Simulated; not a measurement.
# Zr4Pd12, a composed functional: a self-consistent calculation at fixed positions

Program: an electronic-structure code (development build), plane waves with its own PAW datasets. The cell is a slab in vacuum. It was generated, and needn't be a real material.

## Input

Lengths are in Å, energies in eV and positions fractional. Keys for the starting density, mixing and convergence are left out.

```yaml
crystal:
  lattice:
    - [5.72472, 0.0, 0.0]
    - [2.863864, 10.559917, 0.0]
    - [0.0, 0.0, 20.28615147]
  atoms:
    - { symbol: Zr, position: [0.085224, 0.058752, 0.44342941] }
    - { symbol: Zr, position: [0.285443, 0.632234, 0.55548497] }
    - { symbol: Zr, position: [0.908972, 0.391951, 0.53149053] }
    - { symbol: Zr, position: [0.628967, 0.964474, 0.56051567] }
    - { symbol: Pd, position: [0.460682, 0.394487, 0.5359161] }
    - { symbol: Pd, position: [0.914098, 0.810591, 0.45809041] }
    - { symbol: Pd, position: [0.67515, 0.281942, 0.43015208] }
    - { symbol: Pd, position: [0.112822, 0.926076, 0.58099495] }
    - { symbol: Pd, position: [0.216483, 0.292356, 0.41900506] }
    - { symbol: Pd, position: [0.462181, 0.821197, 0.45132982] }
    - { symbol: Pd, position: [0.553365, 0.054606, 0.44497204] }
    - { symbol: Pd, position: [0.593402, 0.53766, 0.44309463] }
    - { symbol: Pd, position: [0.27371, 0.200836, 0.54575292] }
    - { symbol: Pd, position: [0.822421, 0.661852, 0.54558553] }
    - { symbol: Pd, position: [0.808033, 0.143896, 0.5525382] }
    - { symbol: Pd, position: [0.080309, 0.563602, 0.44283632] }
kpoints:
  mp_grid: { grid: [3, 2, 1], shift: [0.5, 0.0, 0.0] }
magnetization:
  spin_polarized: false
scf:
  occupations: { method: cold, width: 0.258 }
  lower_state_search: "off"
hamiltonian:
  pseudopotentials: { kind: paw }
  xc:
    exchange: { pbe: { weight: 1.0, kappa: 0.518, mu: 0.1914 } }
    correlation: pbe
efield:
  axis: 3
  dipole_correction: true
  amplitude: -0.031
basis:
  ecutwfc: 420
```

## Result

- Free energy: -99981.8045 eV per cell, -6248.8628 eV per atom (its zero depends on the PAW datasets)
- Energy extrapolated to zero smearing: -99981.8335 eV per cell
- Valence electrons: 264
- k-points at the start of the run: 4
- Spin: not polarised

Electrons near each atom are the smooth valence density's integral over a sphere (radii in Å: Zr 1.40, Pd 1.40). The spheres may overlap, only waves up to 11 Å⁻¹ are summed, and the values aren't ionic charges.

| Atom | Electrons |
|---|---|
| Zr 1 | 9.83 |
| Zr 2 | 9.88 |
| Zr 3 | 10.00 |
| Zr 4 | 10.03 |
| Pd 5 | 17.44 |
| Pd 6 | 17.26 |
| Pd 7 | 17.26 |
| Pd 8 | 17.15 |
| Pd 9 | 17.17 |
| Pd 10 | 17.15 |
| Pd 11 | 17.38 |
| Pd 12 | 17.19 |
| Pd 13 | 17.34 |
| Pd 14 | 17.33 |
| Pd 15 | 17.40 |
| Pd 16 | 17.22 |

Long-wave Fourier components of the smooth valence density, as the integral over the cell of the density times exp(-iG·r), in electrons:

| h k l | d, Å | Re | Im |
|---|---|---|---|
| 0 0 1 | 20.286 | -245 | -9.66 |
| 0 1 0 | 10.560 | 3.18 | -15.7 |
| 0 0 2 | 10.143 | 191 | 16.9 |
| 0 1 1 | 9.367 | -6.42 | 22.3 |
| 0 1 -1 | 9.367 | 2.90 | 4.80 |
| 0 1 2 | 7.315 | 3.82 | -22.1 |
| 0 1 -2 | 7.315 | -7.70 | 6.13 |
| 0 0 3 | 6.762 | -117 | -20.0 |
| 0 1 3 | 5.695 | 5.13 | 14.8 |
| 0 1 -3 | 5.695 | 7.84 | -13.2 |
| 1 1 0 | 5.526 | -5.74 | 18.7 |
| 1 0 0 | 5.525 | -5.45 | 6.53 |
| 1 1 1 | 5.331 | 5.90 | -8.07 |
| 1 1 -1 | 5.331 | 6.40 | -27.2 |

This state isn't known to be the ground state.
